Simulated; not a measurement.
# Cr2O2S4Nd2, a composed functional: a self-consistent calculation at fixed positions

Program: an electronic-structure code (development build), plane waves with its own PAW datasets. The cell is strained, with displaced atoms. It was generated, and needn't be a real material.

## Input

Lengths are in Å, energies in eV and positions fractional. Keys for the starting density, mixing and convergence are left out.

```yaml
crystal:
  lattice:
    - [-0.019451, 0.057683, 3.808121]
    - [-0.03369, -7.729739, -0.124156]
    - [5.684913, 0.073122, 1.873771]
  atoms:
    - { symbol: Cr, position: [0.489249, 0.49272, 0.001779] }
    - { symbol: Cr, position: [0.001036, 0.002849, 0.002672] }
    - { symbol: O, position: [0.824781, 0.944658, 0.320646] }
    - { symbol: O, position: [0.14704, 0.06167, 0.666541] }
    - { symbol: S, position: [0.527257, 0.787033, 0.909061] }
    - { symbol: S, position: [0.449204, 0.198509, 0.088714] }
    - { symbol: Nd, position: [0.290941, 0.798599, 0.449739] }
    - { symbol: Nd, position: [0.733978, 0.204966, 0.542406] }
    - { symbol: S, position: [0.86278, 0.532534, 0.271273] }
    - { symbol: S, position: [0.122672, 0.466438, 0.725594] }
kpoints:
  mp_grid: { grid: [5, 3, 3], shift: [0.0, 0.0, 0.0] }
magnetization:
  spin_polarized: false
scf:
  occupations: { method: fermi_dirac }
  lower_state_search: standard
hamiltonian:
  pseudopotentials: { kind: paw }
  xc: { exchange: r2scan, correlation: pbe }
basis:
  ecutwfc: 500
```

## Result

- Free energy: -26221.2683 eV per cell, -2622.1268 eV per atom (its zero depends on the PAW datasets)
- Energy extrapolated to zero smearing: -26220.7910 eV per cell
- Valence electrons: 92
- k-points at the start of the run: 23
- Spin: not polarised

Electrons near each atom are the smooth valence density's integral over a sphere (radii in Å: Cr 1.40, O 0.95, S 1.32, Nd 1.40). The spheres may overlap, only waves up to 11 Å⁻¹ are summed, and the values aren't ionic charges.

| Atom | Electrons |
|---|---|
| Cr 1 | 13.39 |
| Cr 2 | 13.63 |
| O 3 | 5.80 |
| O 4 | 5.77 |
| S 5 | 5.42 |
| S 6 | 5.48 |
| Nd 7 | 11.49 |
| Nd 8 | 11.50 |
| S 9 | 5.42 |
| S 10 | 5.41 |

Long-wave Fourier components of the smooth valence density, as its integral over the cell times exp(-iG·r), in electrons:

| h k l | d, Å | Re | Im |
|---|---|---|---|
| 0 1 0 | 7.726 | 10.2 | -1.02 |
| 0 0 1 | 5.694 | 5.26 | -0.99 |
| 0 1 -1 | 4.611 | -12.9 | 0.46 |
| 0 1 1 | 4.557 | -0.73 | -0.88 |
| 0 2 0 | 3.863 | 15.3 | 0.08 |
| 1 0 0 | 3.622 | 0.51 | -0.37 |
| 1 0 1 | 3.599 | 1.01 | -0.36 |
| 1 -1 0 | 3.312 | 9.42 | 1.99 |
| 1 -1 1 | 3.305 | 26.4 | -0.65 |
| 1 1 0 | 3.247 | 25.9 | -0.78 |
| 1 1 1 | 3.221 | 10.3 | 2.16 |
| 0 2 -1 | 3.215 | 18.6 | 0.88 |
| 0 2 1 | 3.179 | 25.9 | -0.32 |
| 0 0 2 | 2.847 | 20.8 | -0.50 |

This state isn't known to be the ground state.
